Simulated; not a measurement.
# O2S6Na6P2, PBE: a self-consistent calculation at fixed positions

Program: an electronic-structure code (development build), plane waves with its own PAW datasets. The cell is a slab in vacuum. It was generated, and needn't be a real material.

## Input

Lengths are in Å, energies in eV and positions fractional. Keys for the starting density, mixing and convergence are left out.

```yaml
crystal:
  lattice:
    - [7.401229, 0.0, 0.0]
    - [-0.20662, 5.816619, 0.0]
    - [0.0, 0.0, 22.59045223]
  atoms:
    - { symbol: O, position: [0.128564, 0.361554, 0.43649144] }
    - { symbol: O, position: [0.652061, 0.834686, 0.56479609] }
    - { symbol: S, position: [0.356503, 0.721272, 0.37626516] }
    - { symbol: S, position: [0.429186, 0.15801, 0.62373485] }
    - { symbol: Na, position: [0.911116, 0.683028, 0.60328398] }
    - { symbol: Na, position: [0.879229, 0.235, 0.39733243] }
    - { symbol: Na, position: [0.594501, 0.718031, 0.47324756] }
    - { symbol: Na, position: [0.186411, 0.20157, 0.5276694] }
    - { symbol: S, position: [0.911848, 0.763072, 0.40201858] }
    - { symbol: S, position: [0.873342, 0.206879, 0.60225177] }
    - { symbol: S, position: [0.193229, 0.738992, 0.51616993] }
    - { symbol: S, position: [0.587604, 0.239036, 0.48592512] }
    - { symbol: P, position: [0.142146, 0.622506, 0.43373548] }
    - { symbol: P, position: [0.644856, 0.092623, 0.56960407] }
    - { symbol: Na, position: [0.447396, 0.640029, 0.62049378] }
    - { symbol: Na, position: [0.338872, 0.197283, 0.38072517] }
kpoints:
  mp_grid: { grid: [3, 3, 1], shift: [0.0, 0.5, 0.0] }
magnetization:
  spin_polarized: false
scf:
  occupations: { method: fermi_dirac }
  lower_state_search: "off"
hamiltonian:
  pseudopotentials: { kind: paw }
  xc: pbe
efield:
  axis: 3
  dipole_correction: true
basis:
  ecutwfc: 420
```

## Result

- Free energy: -16990.0824 eV per cell, -1061.8801 eV per atom (its zero depends on the PAW datasets)
- Energy extrapolated to zero smearing: -16990.0824 eV per cell
- Valence electrons: 112
- k-points at the start of the run: 5
- Spin: not polarised

Electrons near each atom are the smooth valence density's integral over a sphere (radii in Å: O 0.95, S 1.32, Na 1.40, P 1.39). The spheres may overlap, only waves up to 11 Å⁻¹ are summed, and the values aren't ionic charges.

| Atom | Electrons |
|---|---|
| O 1 | 5.92 |
| O 2 | 5.93 |
| S 3 | 5.40 |
| S 4 | 5.46 |
| Na 5 | 8.25 |
| Na 6 | 8.32 |
| Na 7 | 8.36 |
| Na 8 | 8.32 |
| S 9 | 5.47 |
| S 10 | 5.59 |
| S 11 | 5.53 |
| S 12 | 5.42 |
| P 13 | 6.71 |
| P 14 | 6.88 |
| Na 15 | 8.26 |
| Na 16 | 8.27 |

Long-wave Fourier components of the smooth valence density, as the integral over the cell of the density times exp(-iG·r), in electrons:

| h k l | d, Å | Re | Im |
|---|---|---|---|
| 0 0 1 | 22.590 | -94.6 | 0.46 |
| 0 0 2 | 11.295 | 51.6 | -0.53 |
| 0 0 3 | 7.530 | -4.22 | 0.14 |
| 1 0 0 | 7.397 | -4.72 | -4.12 |
| 1 0 1 | 7.029 | -4.28 | -2.98 |
| 1 0 -1 | 7.029 | 10.7 | 8.86 |
| 1 0 2 | 6.188 | 10.9 | 8.26 |
| 1 0 -2 | 6.188 | -11.4 | -9.55 |
| 0 1 0 | 5.817 | -0.91 | 0.17 |
| 0 0 4 | 5.648 | -26.8 | 0.45 |
| 0 1 1 | 5.633 | -5.50 | 0.70 |
| 0 1 -1 | 5.633 | 6.84 | -1.38 |
| 1 0 3 | 5.277 | -10.1 | -7.85 |
| 1 0 -3 | 5.277 | 8.70 | 7.55 |

This state isn't known to be the ground state.
